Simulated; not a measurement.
# CMg, PBE: a self-consistent calculation at fixed positions

Program: an electronic-structure code (development build), plane waves with its own PAW datasets. The cell is a known structure type with other elements put in, then strained and with its atoms displaced. It was generated, and needn't be a real material.

## Input

Lengths are in Å, energies in eV and positions fractional. Keys for the starting density, mixing and convergence are left out.

```yaml
crystal:
  lattice:
    - [-0.000186, 2.343854, 2.370526]
    - [2.387101, 0.017725, 2.352615]
    - [2.280822, 2.219664, 0.124004]
  atoms:
    - { symbol: C, position: [0.004171, 0.935046, 0.066801] }
    - { symbol: Mg, position: [0.563274, 0.470513, 0.488776] }
kpoints:
  mp_grid: { grid: [7, 7, 7], shift: [0.5, 0.5, 0.0] }
magnetization:
  spin_polarized: false
scf:
  occupations: { method: fermi_dirac }
  lower_state_search: "off"
hamiltonian:
  pseudopotentials: { kind: paw }
  xc: pbe
basis:
  ecutwfc: 420
```

## Result

- Free energy: -2171.9862 eV per cell, -1085.9931 eV per atom (its zero depends on the PAW datasets)
- Energy extrapolated to zero smearing: -2171.9582 eV per cell
- Valence electrons: 14
- k-points at the start of the run: 172
- Spin: not polarised

Electrons near each atom are the smooth valence density's integral over a sphere (radii in Å: C 1.06, Mg 1.40). The spheres may overlap, only waves up to 11 Å⁻¹ are summed, and the values aren't ionic charges.

| Atom | Electrons |
|---|---|
| C 1 | 3.47 |
| Mg 2 | 9.39 |

Long-wave Fourier components of the smooth valence density, as its integral over the cell times exp(-iG·r), in electrons:

| h k l | d, Å | Re | Im |
|---|---|---|---|
| 1 0 0 | 2.712 | -4.21 | 2.60 |
| 1 1 1 | 2.710 | -4.67 | 0.89 |
| 0 1 0 | 2.680 | -4.79 | -0.43 |
| 0 0 1 | 2.521 | -4.84 | -1.26 |
| 0 1 1 | 2.330 | 7.67 | 1.57 |
| 1 1 0 | 2.294 | 7.49 | -0.73 |
| 1 0 1 | 2.268 | 7.20 | -2.63 |
| 1 2 1 | 1.675 | 5.63 | 0.45 |
| 2 1 1 | 1.667 | 4.91 | -2.62 |
| 1 -1 0 | 1.666 | 4.76 | -3.03 |
| 1 0 -1 | 1.597 | 4.87 | -1.96 |
| 1 1 2 | 1.587 | 5.34 | -0.60 |
| 0 1 -1 | 1.564 | 5.09 | 0.95 |
| 0 2 1 | 1.429 | -3.66 | -1.73 |

This state isn't known to be the ground state.
